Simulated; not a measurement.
# ReNiF6Sr2, a composed functional: a self-consistent calculation at fixed positions

Program: an electronic-structure code (development build), plane waves with its own PAW datasets. The cell is a slab in vacuum. It was generated, and needn't be a real material.

## Input

Lengths are in Å, energies in eV and positions fractional. Keys for the starting density, mixing and convergence are left out.

```yaml
crystal:
  lattice:
    - [5.985746, 0.0, 0.0]
    - [2.987024, -5.055225, 0.0]
    - [0.0, 0.0, 17.106379]
  atoms:
    - { symbol: Re, position: [0.511438, 0.4578, 0.031756] }
    - { symbol: Ni, position: [0.756857, 0.834522, 0.18117] }
    - { symbol: F, position: [0.945398, 0.013576, 0.243367] }
    - { symbol: F, position: [0.930099, 0.49031, 0.259339] }
    - { symbol: F, position: [0.613824, 0.607838, 0.119329] }
    - { symbol: F, position: [0.61538, 0.152667, 0.08427] }
    - { symbol: F, position: [0.431056, 0.963923, 0.248364] }
    - { symbol: F, position: [0.156772, 0.628959, 0.094616] }
    - { symbol: Sr, position: [0.115387, 0.130521, 0.112731] }
    - { symbol: Sr, position: [0.450954, 0.502065, 0.253795] }
kpoints:
  mp_grid: { grid: [4, 4, 1], shift: [0.5, 0.0, 0.0] }
magnetization:
  spin_polarized: false
scf:
  occupations: { method: fermi_dirac, width: 0.019 }
  lower_state_search: "off"
hamiltonian:
  pseudopotentials: { kind: paw }
  xc: { exchange: r2scan, correlation: pbe }
basis:
  ecutwfc: 500
```

## Result

- Free energy: -28689.2472 eV per cell, -2868.9247 eV per atom (its zero depends on the PAW datasets)
- Energy extrapolated to zero smearing: -28689.2361 eV per cell
- Valence electrons: 95
- k-points at the start of the run: 8
- Spin: not polarised

Electrons near each atom are the smooth valence density's integral over a sphere (radii in Å: Re 1.40, Ni 1.38, F 0.96, Sr 1.40). The spheres may overlap, only waves up to 11 Å⁻¹ are summed, and the values aren't ionic charges.

| Atom | Electrons |
|---|---|
| Re 1 | 13.88 |
| Ni 2 | 17.20 |
| F 3 | 6.70 |
| F 4 | 6.69 |
| F 5 | 6.79 |
| F 6 | 6.84 |
| F 7 | 6.72 |
| F 8 | 6.72 |
| Sr 9 | 7.89 |
| Sr 10 | 7.84 |

Long-wave Fourier components of the smooth valence density, as its integral over the cell times exp(-iG·r), in electrons:

| h k l | d, Å | Re | Im |
|---|---|---|---|
| 0 0 1 | 17.106 | 45.8 | -67.9 |
| 0 0 2 | 8.553 | -20.2 | -45.6 |
| 0 0 3 | 5.702 | -14.5 | 0.53 |
| 1 0 0 | 5.153 | -12.2 | 15.7 |
| 1 1 0 | 5.148 | 3.76 | 6.73 |
| 0 1 0 | 5.055 | -4.96 | 9.76 |
| 1 0 1 | 4.934 | 1.92 | 8.60 |
| 1 0 -1 | 4.934 | -25.8 | 4.12 |
| 1 1 1 | 4.930 | 11.7 | 12.9 |
| 1 1 -1 | 4.930 | 6.41 | 0.91 |
| 0 1 1 | 4.848 | 4.32 | -2.43 |
| 0 1 -1 | 4.848 | -19.5 | 5.10 |
| 1 0 2 | 4.414 | -0.42 | -5.09 |
| 1 0 -2 | 4.414 | -21.6 | -14.4 |

This state isn't known to be the ground state.
